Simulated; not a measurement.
# Cr6Ga2, r2SCAN +U: a self-consistent calculation at fixed positions

Program: an electronic-structure code (development build), plane waves with its own PAW datasets. The cell is strained, with displaced atoms. It was generated, and needn't be a real material.

## Input

Lengths are in Å, energies in eV and positions fractional. Keys for the starting density, mixing and convergence are left out.

```yaml
crystal:
  lattice:
    - [4.852732, 0.041073, -0.017554]
    - [0.041073, 4.763048, -0.136124]
    - [-0.017554, -0.136124, 4.742992]
  atoms:
    - { symbol: Cr, position: [0.257312, 0.017931, 0.50282] }
    - { symbol: Cr, position: [0.485869, 0.737352, 0.018549] }
    - { symbol: Cr, position: [0.736088, 0.01984, 0.503499] }
    - { symbol: Cr, position: [0.464107, 0.266383, 0.996748] }
    - { symbol: Cr, position: [0.990977, 0.500393, 0.765967] }
    - { symbol: Cr, position: [0.001698, 0.500771, 0.287616] }
    - { symbol: Ga, position: [0.017284, 0.003921, 0.009051] }
    - { symbol: Ga, position: [0.499887, 0.50733, 0.483177] }
kpoints:
  mp_grid: { grid: [4, 4, 4], shift: [0.5, 0.0, 0.0] }
magnetization:
  spin_polarized: false
scf:
  occupations: { method: fermi_dirac, width: 0.0847 }
  lower_state_search: "off"
hamiltonian:
  pseudopotentials: { kind: paw }
  xc: r2scan
  hubbard:
    projectors: all-electron-ortho-atomic
    sites: [{ species: Cr, l: d, u: 2.03, j: 0.81 }]
basis:
  ecutwfc: 500
```

## Result

- Free energy: -27864.9506 eV per cell, -3483.1188 eV per atom (its zero depends on the PAW datasets)
- Energy extrapolated to zero smearing: -27864.8715 eV per cell
- Valence electrons: 110
- k-points at the start of the run: 32
- Spin: not polarised

Electrons near each atom are the smooth valence density's integral over a sphere (radii in Å: Cr 1.40, Ga 1.40). The spheres may overlap, only waves up to 11 Å⁻¹ are summed, and the values aren't ionic charges.

| Atom | Electrons |
|---|---|
| Cr 1 | 13.56 |
| Cr 2 | 13.56 |
| Cr 3 | 13.47 |
| Cr 4 | 13.60 |
| Cr 5 | 13.53 |
| Cr 6 | 13.58 |
| Ga 7 | 12.41 |
| Ga 8 | 12.51 |

Eigenvalues of the Hubbard occupation matrices (for one spin):

- Cr 1 3d: 0.45 0.46 0.49 0.57 0.61
- Cr 2 3d: 0.41 0.46 0.49 0.57 0.65
- Cr 3 3d: 0.43 0.47 0.51 0.56 0.63
- Cr 4 3d: 0.43 0.45 0.51 0.57 0.63
- Cr 5 3d: 0.42 0.44 0.49 0.59 0.65
- Cr 6 3d: 0.41 0.47 0.50 0.56 0.65

Long-wave Fourier components of the smooth valence density, as its integral over the cell times exp(-iG·r), in electrons:

| h k l | d, Å | Re | Im |
|---|---|---|---|
| 1 0 0 | 4.852 | -1.33 | -4.42 |
| 0 1 0 | 4.757 | -2.32 | -2.45 |
| 0 0 1 | 4.737 | -1.62 | -2.20 |
| 0 1 -1 | 3.457 | -2.84 | 0.97 |
| 1 1 0 | 3.426 | -1.73 | -1.96 |
| 1 0 -1 | 3.401 | 0.23 | -5.78 |
| 1 0 1 | 3.378 | -1.45 | -2.47 |
| 1 -1 0 | 3.369 | 0.87 | -0.56 |
| 0 1 1 | 3.265 | 0.30 | 2.34 |
| 1 1 -1 | 2.838 | 3.50 | 1.02 |
| 1 -1 1 | 2.793 | 7.14 | -2.18 |
| 1 1 1 | 2.717 | 1.93 | -2.62 |
| 1 -1 -1 | 2.700 | 3.52 | 0.96 |
| 2 0 0 | 2.426 | 30.9 | 3.26 |

This state isn't known to be the ground state.
